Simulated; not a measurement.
# Y2S2, HSE06: a self-consistent calculation at fixed positions

Program: an electronic-structure code (development build), plane waves with its own PAW datasets. The cell is strained, with displaced atoms. It was generated, and needn't be a real material.

## Input

Lengths are in Å, energies in eV and positions fractional. Keys for the starting density, mixing and convergence are left out.

```yaml
crystal:
  lattice:
    - [-2.76497, -0.04208, 2.841092]
    - [2.756639, -0.099543, 2.832762]
    - [-0.057463, 5.420075, -0.141623]
  atoms:
    - { symbol: "Y", position: [0.991884, 0.988716, 0.532485] }
    - { symbol: "Y", position: [0.444133, 0.519103, 0.029664] }
    - { symbol: S, position: [0.07713, 0.999478, 0.023426] }
    - { symbol: S, position: [0.499769, 0.583369, 0.50591] }
kpoints:
  mp_grid: { grid: [3, 3, 2], shift: [0, 0, 0] }
magnetization:
  spin_polarized: false
scf:
  occupations: { method: fermi_dirac }
hamiltonian:
  pseudopotentials: { kind: paw }
  xc: hse06
basis:
  ecutwfc: 420
```

## Result

The hybrid ran on the mesh above. Its free energy and density were then corrected to a 5×5×4 mesh, by adding the change that a PBE run showed between the two meshes.

- Free energy: -9514.3968 eV per cell, -2378.5992 eV per atom (its zero depends on the PAW datasets)
- Valence electrons: 34
- k-points at the start of the run: 10
- Spin: not polarised

Electrons near each atom are the smooth valence density's integral over a sphere (radii in Å: Y 1.40, S 1.32). The spheres may overlap, only waves up to 11 Å⁻¹ are summed, and the values aren't ionic charges.

| Atom | Electrons |
|---|---|
| Y 1 | 9.00 |
| Y 2 | 9.12 |
| S 3 | 5.64 |
| S 4 | 5.58 |

Long-wave Fourier components of the smooth valence density, as its integral over the cell times exp(-iG·r), in electrons:

| h k l | d, Å | Re | Im |
|---|---|---|---|
| 0 0 1 | 5.414 | 0.01 | -0.38 |
| 1 0 0 | 3.962 | -0.05 | -3.88 |
| 0 1 0 | 3.947 | 0.55 | 3.29 |
| 0 1 -1 | 3.269 | -5.56 | -2.98 |
| 1 0 -1 | 3.229 | -4.56 | -5.34 |
| 1 0 1 | 3.167 | -5.75 | -1.94 |
| 0 1 1 | 3.115 | -5.39 | 0.43 |
| 1 1 0 | 2.834 | 13.9 | -0.56 |
| 1 -1 0 | 2.760 | 12.9 | 2.12 |
| 0 0 2 | 2.707 | 12.8 | -4.31 |
| 1 1 -1 | 2.565 | 0.00 | 0.66 |
| 1 -1 1 | 2.480 | -0.21 | 0.14 |
| 1 1 1 | 2.460 | -0.04 | 0.39 |
| 1 -1 -1 | 2.438 | -0.61 | 0.24 |

This state isn't known to be the ground state.
